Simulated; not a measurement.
# K3RbGe, a composed functional: a self-consistent calculation at fixed positions

Program: an electronic-structure code (development build), plane waves with its own PAW datasets. The cell is a known structure type with other elements put in, at an estimated volume. It was generated, and needn't be a real material.

## Input

Lengths are in Å, energies in eV and positions fractional. Keys for the starting density, mixing and convergence are left out.

```yaml
crystal:
  lattice:
    - [3.964306, 2.288789, 3.354829]
    - [-3.964306, 2.288789, 3.354829]
    - [0.0, -4.577587, 3.354829]
  atoms:
    - { symbol: K, position: [0.50693, 0.99874, 0.50693] }
    - { symbol: K, position: [0.50693, 0.50693, 0.99874] }
    - { symbol: K, position: [0.99874, 0.50693, 0.50693] }
    - { symbol: Rb, position: [0.01, 0.01, 0.01] }
    - { symbol: Ge, position: [0.53943, 0.53943, 0.53943] }
kpoints:
  mp_grid: { grid: [3, 3, 3], shift: [0.5, 0.5, 0.5] }
magnetization:
  spin_polarized: false
scf:
  occupations: { method: fermi_dirac, width: 0.0242 }
  lower_state_search: "off"
hamiltonian:
  pseudopotentials: { kind: paw }
  xc:
    exchange: { pbe: { weight: 1.0, kappa: 1.243, mu: 0.2616 } }
    correlation: lda
basis:
  ecutwfc: 420
```

## Result

- Free energy: -12409.1439 eV per cell, -2481.8288 eV per atom (its zero depends on the PAW datasets)
- Energy extrapolated to zero smearing: -12409.1439 eV per cell
- Valence electrons: 50
- k-points at the start of the run: 6
- Spin: not polarised

Electrons near each atom are the smooth valence density's integral over a sphere (radii in Å: K 1.40, Rb 1.40, Ge 1.40). The spheres may overlap, only waves up to 11 Å⁻¹ are summed, and the values aren't ionic charges.

| Atom | Electrons |
|---|---|
| K 1 | 8.01 |
| K 2 | 8.01 |
| K 3 | 8.01 |
| Rb 4 | 7.48 |
| Ge 5 | 13.03 |

Long-wave Fourier components of the smooth valence density, as its integral over the cell times exp(-iG·r), in electrons:

| h k l | d, Å | Re | Im |
|---|---|---|---|
| 0 0 1 | 5.672 | -12.9 | 3.45 |
| 0 1 0 | 5.672 | -12.9 | 3.45 |
| 1 0 0 | 5.672 | -12.9 | 3.45 |
| 1 0 1 | 4.059 | 9.33 | -6.18 |
| 0 1 1 | 4.059 | 9.33 | -6.18 |
| 1 1 0 | 4.059 | 9.33 | -6.18 |
| 0 1 -1 | 3.964 | 10.6 | 0.00 |
| 1 0 -1 | 3.964 | 10.6 | 0.00 |
| 1 -1 0 | 3.964 | 10.6 | 0.00 |
| 1 1 1 | 3.355 | 13.6 | 4.72 |
| 1 1 -1 | 3.249 | 11.0 | 1.75 |
| 1 -1 1 | 3.249 | 11.0 | 1.75 |
| 1 -1 -1 | 3.249 | 11.0 | -1.75 |
| 0 0 2 | 2.836 | 26.3 | -5.71 |

This state isn't known to be the ground state.
